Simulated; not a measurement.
# Sr2InTaO6, a composed functional: a self-consistent calculation at fixed positions

Program: an electronic-structure code (development build), plane waves with its own PAW datasets. The cell matches entry 1544361 of the Crystallography Open Database, at 1.033 times its volume per atom.

## Input

Lengths are in Å, energies in eV and positions fractional. Keys for the starting density, mixing and convergence are left out.

```yaml
crystal:
  lattice:
    - [-2.92052469, 2.92052469, 4.14093535]
    - [2.92052469, -2.92052469, 4.14093535]
    - [2.92052469, 2.92052469, -4.14093535]
  atoms:
    - { symbol: Sr, position: [0.75, 0.25, 0.5] }
    - { symbol: Sr, position: [0.25, 0.75, 0.5] }
    - { symbol: In, position: [0.0, 0.0, 0.0] }
    - { symbol: Ta, position: [0.5, 0.5, 0.0] }
    - { symbol: O, position: [0.2641, 0.2641, 0.0] }
    - { symbol: O, position: [0.7359, 0.7359, 0.0] }
    - { symbol: O, position: [0.28, 0.2229, 0.5029] }
    - { symbol: O, position: [0.2229, 0.72, 0.9429] }
    - { symbol: O, position: [0.72, 0.7771, 0.4971] }
    - { symbol: O, position: [0.7771, 0.28, 0.0571] }
kpoints:
  mp_grid: { grid: [4, 4, 4], shift: [0.5, 0.5, 0.5] }
magnetization:
  spin_polarized: false
scf:
  occupations: { method: gaussian, width: 0.0188 }
  lower_state_search: "off"
hamiltonian:
  pseudopotentials: { kind: paw }
  xc: { exchange: { slater: 0.15, pbe: 0.85 }, correlation: lyp }
basis:
  ecutwfc: 420
```

## Result

- Free energy: -25881.8695 eV per cell, -2588.1869 eV per atom (its zero depends on the PAW datasets)
- Energy extrapolated to zero smearing: -25881.8695 eV per cell
- Valence electrons: 82
- k-points at the start of the run: 12
- Spin: not polarised

Electrons near each atom are the smooth valence density's integral over a sphere (radii in Å: Sr 1.40, In 1.40, Ta 1.40, O 0.95). The spheres may overlap, only waves up to 11 Å⁻¹ are summed, and the values aren't ionic charges.

| Atom | Electrons |
|---|---|
| Sr 1 | 7.97 |
| Sr 2 | 7.97 |
| In 3 | 11.84 |
| Ta 4 | 11.67 |
| O 5 | 5.73 |
| O 6 | 5.73 |
| O 7 | 5.71 |
| O 8 | 5.71 |
| O 9 | 5.71 |
| O 10 | 5.71 |

Long-wave Fourier components of the smooth valence density, as the integral over the cell of the density times exp(-iG·r), in electrons:

| h k l | d, Å | Re | Im |
|---|---|---|---|
| 0 1 0 | 4.773 | -0.50 | 0.00 |
| 0 1 -1 | 4.773 | -0.50 | 0.00 |
| 1 0 0 | 4.773 | -0.50 | 0.00 |
| 1 0 -1 | 4.773 | -0.50 | 0.00 |
| 1 1 -1 | 4.141 | 16.1 | 0.00 |
| 0 0 1 | 4.130 | 15.2 | 0.00 |
| 1 -1 0 | 4.130 | 15.2 | 0.00 |
| 0 2 -1 | 2.924 | 13.1 | 0.00 |
| 1 1 0 | 2.924 | 13.1 | 0.00 |
| 1 1 -2 | 2.924 | 13.1 | 0.00 |
| 2 0 -1 | 2.924 | 13.1 | 0.00 |
| 1 -1 1 | 2.921 | 14.7 | 0.00 |
| 1 -1 -1 | 2.921 | 14.7 | 0.00 |
| 1 2 -2 | 2.496 | 3.26 | 0.00 |

This state isn't known to be the ground state.
